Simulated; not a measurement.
# CeCd2, PBE: a self-consistent calculation at fixed positions

Program: an electronic-structure code (development build), plane waves with its own PAW datasets. The cell is a known structure type with other elements put in, at an estimated volume. It was generated, and needn't be a real material.

## Input

Lengths are in Å, energies in eV and positions fractional. Keys for the starting density, mixing and convergence are left out.

```yaml
crystal:
  lattice:
    - [0.0, 3.425927, 3.425927]
    - [3.425927, 0.0, 3.425927]
    - [3.425927, 3.425927, 0.0]
  atoms:
    - { symbol: Ce, position: [0.0, 0.0, 0.0] }
    - { symbol: Cd, position: [0.25, 0.25, 0.25] }
    - { symbol: Cd, position: [0.75, 0.75, 0.75] }
kpoints:
  mp_grid: { grid: [5, 5, 5], shift: [0.0, 0.0, 0.0] }
magnetization:
  spin_polarized: false
scf:
  occupations: { method: fermi_dirac }
  lower_state_search: "off"
hamiltonian:
  pseudopotentials: { kind: paw }
  xc: pbe
basis:
  ecutwfc: 420
```

## Result

- Free energy: -23083.3904 eV per cell, -7694.4635 eV per atom (its zero depends on the PAW datasets)
- Energy extrapolated to zero smearing: -23083.2541 eV per cell
- Valence electrons: 52
- k-points at the start of the run: 10
- Spin: not polarised

Electrons near each atom are the smooth valence density's integral over a sphere (radii in Å: Ce 1.40, Cd 1.40). The spheres may overlap, only waves up to 11 Å⁻¹ are summed, and the values aren't ionic charges.

| Atom | Electrons |
|---|---|
| Ce 1 | 9.49 |
| Cd 2 | 18.90 |
| Cd 3 | 18.90 |

Long-wave Fourier components of the smooth valence density, as its integral over the cell times exp(-iG·r), in electrons:

| h k l | d, Å | Re | Im |
|---|---|---|---|
| 0 1 0 | 3.956 | 6.57 | 0.00 |
| 1 0 0 | 3.956 | 6.57 | 0.00 |
| 0 0 1 | 3.956 | 6.57 | 0.00 |
| 1 1 1 | 3.956 | 6.57 | 0.00 |
| 0 1 1 | 3.426 | -23.6 | 0.00 |
| 1 0 1 | 3.426 | -23.6 | 0.00 |
| 1 1 0 | 3.426 | -23.6 | 0.00 |
| 1 -1 0 | 2.422 | 25.6 | 0.00 |
| 0 1 -1 | 2.422 | 25.6 | 0.00 |
| 1 0 -1 | 2.422 | 25.6 | 0.00 |
| 1 1 2 | 2.422 | 25.6 | 0.00 |
| 1 2 1 | 2.422 | 25.6 | 0.00 |
| 2 1 1 | 2.422 | 25.6 | 0.00 |
| 0 2 1 | 2.066 | 1.71 | 0.00 |

This state isn't known to be the ground state.
